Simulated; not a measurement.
# Zn2Hg6, r2SCAN: a self-consistent calculation at fixed positions

Program: an electronic-structure code (development build), plane waves with its own PAW datasets. The cell is a known structure type with other elements put in, at an estimated volume. It was generated, and needn't be a real material.

## Input

Lengths are in Å, energies in eV and positions fractional. Keys for the starting density, mixing and convergence are left out.

```yaml
crystal:
  lattice:
    - [6.303387, 0.0, 0.0]
    - [-3.151694, 5.458894, 0.0]
    - [0.0, 0.0, 5.101461]
  atoms:
    - { symbol: Zn, position: [0.3333, 0.6667, 0.25] }
    - { symbol: Zn, position: [0.6666, 0.3333, 0.75] }
    - { symbol: Hg, position: [0.833, 0.666, 0.25] }
    - { symbol: Hg, position: [0.167, 0.833, 0.75] }
    - { symbol: Hg, position: [0.334, 0.167, 0.25] }
    - { symbol: Hg, position: [0.167, 0.334, 0.75] }
    - { symbol: Hg, position: [0.833, 0.167, 0.25] }
    - { symbol: Hg, position: [0.666, 0.833, 0.75] }
kpoints:
  mp_grid: { grid: [4, 4, 4], shift: [0.0, 0.0, 0.0] }
magnetization:
  spin_polarized: false
scf:
  occupations: { method: fermi_dirac }
  lower_state_search: "off"
hamiltonian:
  pseudopotentials: { kind: paw }
  xc: r2scan
basis:
  ecutwfc: 500
```

## Result

- Free energy: -89616.8662 eV per cell, -11202.1083 eV per atom (its zero depends on the PAW datasets)
- Energy extrapolated to zero smearing: -89616.8003 eV per cell
- Valence electrons: 144
- k-points at the start of the run: 21
- Spin: not polarised

Electrons near each atom are the smooth valence density's integral over a sphere (radii in Å: Zn 1.40, Hg 1.40). The spheres may overlap, only waves up to 11 Å⁻¹ are summed, and the values aren't ionic charges.

| Atom | Electrons |
|---|---|
| Zn 1 | 10.93 |
| Zn 2 | 10.93 |
| Hg 3 | 18.62 |
| Hg 4 | 18.62 |
| Hg 5 | 18.62 |
| Hg 6 | 18.62 |
| Hg 7 | 18.62 |
| Hg 8 | 18.62 |

Long-wave Fourier components of the smooth valence density, as its integral over the cell times exp(-iG·r), in electrons:

| h k l | d, Å | Re | Im |
|---|---|---|---|
| 0 1 0 | 5.459 | 6.32 | 0.00 |
| 1 0 0 | 5.459 | 6.32 | 0.00 |
| 1 -1 0 | 5.459 | 6.32 | 0.00 |
| 0 1 1 | 3.727 | -9.20 | 0.00 |
| 0 1 -1 | 3.727 | 9.20 | 0.00 |
| 1 0 1 | 3.727 | 9.20 | -0.01 |
| 1 0 -1 | 3.727 | -9.20 | 0.01 |
| 1 -1 1 | 3.727 | -9.20 | 0.01 |
| 1 -1 -1 | 3.727 | 9.20 | -0.01 |
| 1 1 0 | 3.152 | -8.80 | 0.01 |
| 1 -2 0 | 3.152 | -8.80 | 0.01 |
| 2 -1 0 | 3.152 | -8.80 | 0.01 |
| 0 2 0 | 2.729 | -42.5 | 0.00 |
| 2 0 0 | 2.729 | -42.4 | -0.01 |

This state isn't known to be the ground state.
